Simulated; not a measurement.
# Cl4Pd, PBE: a self-consistent calculation at fixed positions

Program: an electronic-structure code (development build), plane waves with its own PAW datasets. The system is an isolated atom, molecule or cluster in a periodic box.

## Input

Lengths are in Å, energies in eV and positions fractional. Keys for the starting density, mixing and convergence are left out.

```yaml
crystal:
  lattice:
    - [14.446779, 0.0, 0.0]
    - [0.0, 14.446779, 0.0]
    - [0.0, 0.0, 14.446779]
  atoms:
    - { symbol: Cl, position: [0.388347883, 0.388347883, 0.5] }
    - { symbol: Cl, position: [0.611652117, 0.388347883, 0.5] }
    - { symbol: Cl, position: [0.388347883, 0.611652117, 0.5] }
    - { symbol: Cl, position: [0.611652117, 0.611652117, 0.5] }
    - { symbol: Pd, position: [0.5, 0.5, 0.5], spin: 1 }
kpoints:
  mp_grid: { grid: [1, 1, 1], shift: [0.0, 0.0, 0.0] }
magnetization:
  spin_polarized: true
scf:
  occupations: { method: fermi_dirac }
hamiltonian:
  pseudopotentials: { kind: paw }
  xc: pbe
basis:
  ecutwfc: 420
```

## Result

- Free energy: -11291.2053 eV per cell, -2258.2411 eV per atom (its zero depends on the PAW datasets)
- Energy extrapolated to zero smearing: -11291.0700 eV per cell
- Valence electrons: 46
- k-points at the start of the run: 1
- Spin: collinear
- Total spin moment of the cell: about 1.9 μB

Electrons near each atom are the smooth valence density's integral over a sphere (radii in Å: Cl 1.28, Pd 1.40). The spheres may overlap, only waves up to 11 Å⁻¹ are summed, and the values aren't ionic charges. The spin moments are the program's own, from other spheres that don't overlap.

| Atom | Electrons | Spin moment, μB |
|---|---|---|
| Cl 1 | 6.09 | 0.23 |
| Cl 2 | 6.09 | 0.23 |
| Cl 3 | 6.09 | 0.23 |
| Cl 4 | 6.09 | 0.23 |
| Pd 5 | 17.31 | 0.54 |

Long-wave Fourier components of the smooth valence density, as its integral over the cell times exp(-iG·r), in electrons:

| h k l | d, Å | Re | Im |
|---|---|---|---|
| 0 0 1 | 14.447 | -44.7 | 0.00 |
| 0 1 0 | 14.447 | -38.3 | 0.00 |
| 1 0 0 | 14.447 | -38.3 | 0.00 |
| 0 1 1 | 10.215 | 37.3 | 0.00 |
| 0 1 -1 | 10.215 | 37.3 | 0.00 |
| 1 0 1 | 10.215 | 37.3 | 0.00 |
| 1 0 -1 | 10.215 | 37.3 | 0.00 |
| 1 1 0 | 10.215 | 32.5 | 0.00 |
| 1 -1 0 | 10.215 | 32.5 | 0.00 |
| 1 1 1 | 8.341 | -31.6 | 0.00 |
| 1 1 -1 | 8.341 | -31.6 | 0.00 |
| 1 -1 1 | 8.341 | -31.6 | 0.00 |
| 1 -1 -1 | 8.341 | -31.6 | 0.00 |
| 0 0 2 | 7.223 | 41.2 | 0.00 |

This state isn't known to be the ground state.
